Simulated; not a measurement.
# CdF6, PBEsol: a self-consistent calculation at fixed positions

Program: an electronic-structure code (development build), plane waves with its own PAW datasets. The system is an isolated atom, molecule or cluster in a periodic box.

## Input

Lengths are in Å, energies in eV and positions fractional. Keys for the starting density, mixing and convergence are left out.

```yaml
crystal:
  lattice:
    - [15.32688, 0.0, 0.0]
    - [0.0, 15.32688, 0.0]
    - [0.0, 0.0, 15.32688]
  atoms:
    - { symbol: Cd, position: [0.5, 0.5, 0.5] }
    - { symbol: F, position: [0.619966329, 0.5, 0.5] }
    - { symbol: F, position: [0.5, 0.619966329, 0.5] }
    - { symbol: F, position: [0.380033671, 0.5, 0.5] }
    - { symbol: F, position: [0.5, 0.380033671, 0.5] }
    - { symbol: F, position: [0.5, 0.5, 0.619966329] }
    - { symbol: F, position: [0.5, 0.5, 0.380033671] }
kpoints:
  mp_grid: { grid: [1, 1, 1], shift: [0.0, 0.0, 0.0] }
magnetization:
  spin_polarized: false
scf:
  occupations: { method: fermi_dirac }
  lower_state_search: "off"
hamiltonian:
  pseudopotentials: { kind: paw }
  xc: pbesol
basis:
  ecutwfc: 420
```

## Result

- Free energy: -12972.5886 eV per cell, -1853.2269 eV per atom (its zero depends on the PAW datasets)
- Energy extrapolated to zero smearing: -12972.5746 eV per cell
- Valence electrons: 62
- k-points at the start of the run: 1
- Spin: not polarised

Electrons near each atom are the smooth valence density's integral over a sphere (radii in Å: Cd 1.40, F 0.96). The spheres may overlap, only waves up to 11 Å⁻¹ are summed, and the values aren't ionic charges.

| Atom | Electrons |
|---|---|
| Cd 1 | 20.64 |
| F 2 | 6.60 |
| F 3 | 6.60 |
| F 4 | 6.60 |
| F 5 | 6.60 |
| F 6 | 6.60 |
| F 7 | 6.60 |

Long-wave Fourier components of the smooth valence density, as its integral over the cell times exp(-iG·r), in electrons:

| h k l | d, Å | Re | Im |
|---|---|---|---|
| 0 0 1 | 15.327 | -57.3 | 0.00 |
| 0 1 0 | 15.327 | -57.3 | 0.00 |
| 1 0 0 | 15.327 | -57.3 | 0.00 |
| 0 1 1 | 10.838 | 52.8 | 0.00 |
| 0 1 -1 | 10.838 | 52.8 | 0.00 |
| 1 0 1 | 10.838 | 52.8 | 0.00 |
| 1 0 -1 | 10.838 | 52.8 | 0.00 |
| 1 1 0 | 10.838 | 52.8 | 0.00 |
| 1 -1 0 | 10.838 | 52.8 | 0.00 |
| 1 1 1 | 8.849 | -48.4 | 0.00 |
| 1 1 -1 | 8.849 | -48.4 | 0.00 |
| 1 -1 1 | 8.849 | -48.4 | 0.00 |
| 1 -1 -1 | 8.849 | -48.4 | 0.00 |
| 0 0 2 | 7.663 | 46.1 | 0.00 |

This state isn't known to be the ground state.
